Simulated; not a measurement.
# O7LaNb2Li2, r2SCAN: a self-consistent calculation at fixed positions

Program: an electronic-structure code (development build), plane waves with its own PAW datasets. The cell is a known structure type with other elements put in, then strained and with its atoms displaced. It was generated, and needn't be a real material.

## Input

Lengths are in Å, energies in eV and positions fractional. Keys for the starting density, mixing and convergence are left out.

```yaml
crystal:
  lattice:
    - [-2.79156, 2.79306, -0.002105]
    - [2.785827, -0.012493, 8.999828]
    - [2.79158, 2.793079, -0.005672]
  atoms:
    - { symbol: O, position: [0.286429, 0.573455, 0.711554] }
    - { symbol: O, position: [0.71379, 0.436554, 0.311184] }
    - { symbol: La, position: [0.974395, 0.998693, 0.99943] }
    - { symbol: O, position: [0.510841, 0.997914, 0.509411] }
    - { symbol: Nb, position: [0.372179, 0.770127, 0.605191] }
    - { symbol: Nb, position: [0.65463, 0.236243, 0.342855] }
    - { symbol: Li, position: [0.24644, 0.513141, 0.228605] }
    - { symbol: Li, position: [0.750178, 0.497325, 0.753248] }
    - { symbol: O, position: [0.099791, 0.219348, 0.372608] }
    - { symbol: O, position: [0.410896, 0.791703, 0.098317] }
    - { symbol: O, position: [0.913536, 0.787069, 0.580324] }
    - { symbol: O, position: [0.586913, 0.207359, 0.89565] }
kpoints:
  mp_grid: { grid: [5, 2, 5], shift: [0.5, 0.5, 0.5] }
magnetization:
  spin_polarized: false
scf:
  occupations: { method: fermi_dirac, width: 0.058 }
  lower_state_search: "off"
hamiltonian:
  pseudopotentials: { kind: paw }
  xc: r2scan
basis:
  ecutwfc: 500
```

## Result

- Free energy: -19798.4062 eV per cell, -1649.8672 eV per atom (its zero depends on the PAW datasets)
- Energy extrapolated to zero smearing: -19798.3912 eV per cell
- Valence electrons: 85
- k-points at the start of the run: 25
- Spin: not polarised

Electrons near each atom are the smooth valence density's integral over a sphere (radii in Å: O 0.95, La 1.40, Nb 1.40, Li 1.40). The spheres may overlap, only waves up to 11 Å⁻¹ are summed, and the values aren't ionic charges.

| Atom | Electrons |
|---|---|
| O 1 | 5.87 |
| O 2 | 5.82 |
| La 3 | 8.11 |
| O 4 | 5.79 |
| Nb 5 | 12.62 |
| Nb 6 | 12.58 |
| Li 7 | 3.18 |
| Li 8 | 3.22 |
| O 9 | 5.87 |
| O 10 | 5.83 |
| O 11 | 5.85 |
| O 12 | 5.84 |

Long-wave Fourier components of the smooth valence density, as its integral over the cell times exp(-iG·r), in electrons:

| h k l | d, Å | Re | Im |
|---|---|---|---|
| 0 1 0 | 9.002 | 7.27 | 0.59 |
| 0 2 0 | 4.501 | -13.6 | 0.59 |
| 0 0 1 | 3.860 | -13.3 | -2.34 |
| 1 -1 0 | 3.858 | -15.9 | 1.93 |
| 1 0 0 | 3.856 | -12.5 | 1.75 |
| 0 1 1 | 3.855 | -13.7 | -2.30 |
| 0 1 -1 | 3.303 | 15.9 | -2.41 |
| 1 -2 0 | 3.300 | 11.9 | 1.26 |
| 1 1 0 | 3.297 | 15.3 | 0.05 |
| 0 2 1 | 3.295 | 12.8 | 0.88 |
| 0 3 0 | 3.001 | -13.8 | 1.40 |
| 1 0 1 | 2.793 | 7.95 | -1.01 |
| 1 -1 -1 | 2.792 | 7.44 | 0.23 |
| 1 -1 1 | 2.670 | 2.75 | 0.60 |

This state isn't known to be the ground state.
